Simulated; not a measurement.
# As4Te6, r2SCAN: a self-consistent calculation at fixed positions

Program: an electronic-structure code (development build), plane waves with its own PAW datasets. The cell matches entry 9017481 of the Crystallography Open Database, at 0.988 times its volume per atom.

## Input

Lengths are in Å, energies in eV and positions fractional. Keys for the starting density, mixing and convergence are left out.

```yaml
crystal:
  lattice:
    - [0.0, 4.008986, 0.0]
    - [7.153426, -2.004493, 0.0]
    - [0.882425, 0.0, -9.810044]
  atoms:
    - { symbol: As, position: [0.61211, 0.22422, 0.55831] }
    - { symbol: As, position: [0.38789, 0.77578, 0.44169] }
    - { symbol: As, position: [0.20338, 0.40676, 0.85871] }
    - { symbol: As, position: [0.79662, 0.59324, 0.14129] }
    - { symbol: Te, position: [0.02929, 0.05858, 0.71286] }
    - { symbol: Te, position: [0.97071, 0.94142, 0.28714] }
    - { symbol: Te, position: [0.77848, 0.55696, 0.66021] }
    - { symbol: Te, position: [0.22152, 0.44304, 0.33979] }
    - { symbol: Te, position: [0.37395, 0.7479, 0.9647] }
    - { symbol: Te, position: [0.62605, 0.2521, 0.0353] }
kpoints:
  mp_grid: { grid: [5, 3, 2], shift: [0.5, 0.0, 0.5] }
magnetization:
  spin_polarized: false
scf:
  occupations: { method: gaussian, width: 0.1161 }
  lower_state_search: "off"
hamiltonian:
  pseudopotentials: { kind: paw }
  xc: r2scan
basis:
  ecutwfc: 500
```

## Result

- Free energy: -61427.0668 eV per cell, -6142.7067 eV per atom (its zero depends on the PAW datasets)
- Energy extrapolated to zero smearing: -61427.0668 eV per cell
- Valence electrons: 156
- k-points at the start of the run: 15
- Spin: not polarised

Electrons near each atom are the smooth valence density's integral over a sphere (radii in Å: As 1.40, Te 1.40). The spheres may overlap, only waves up to 11 Å⁻¹ are summed, and the values aren't ionic charges.

| Atom | Electrons |
|---|---|
| As 1 | 13.85 |
| As 2 | 13.85 |
| As 3 | 13.85 |
| As 4 | 13.85 |
| Te 5 | 14.05 |
| Te 6 | 14.05 |
| Te 7 | 14.07 |
| Te 8 | 14.07 |
| Te 9 | 14.06 |
| Te 10 | 14.06 |

Long-wave Fourier components of the smooth valence density, as its integral over the cell times exp(-iG·r), in electrons:

| h k l | d, Å | Re | Im |
|---|---|---|---|
| 0 0 1 | 9.810 | -2.34 | 0.00 |
| 0 1 0 | 7.125 | -19.0 | 0.00 |
| 0 1 1 | 6.027 | 5.72 | 0.00 |
| 0 1 -1 | 5.534 | -26.2 | 0.00 |
| 0 0 2 | 4.905 | 2.95 | 0.00 |
| 0 1 2 | 4.221 | -12.8 | 0.00 |
| 0 1 -2 | 3.881 | 5.54 | 0.00 |
| 1 0 0 | 3.859 | -0.48 | 0.00 |
| 1 -1 0 | 3.859 | -0.48 | 0.00 |
| 1 0 1 | 3.621 | -1.27 | 0.00 |
| 1 -1 -1 | 3.621 | -1.27 | 0.00 |
| 0 2 0 | 3.562 | -1.76 | 0.00 |
| 1 0 -1 | 3.562 | -2.53 | 0.00 |
| 1 -1 1 | 3.562 | -2.53 | 0.00 |

This state isn't known to be the ground state.
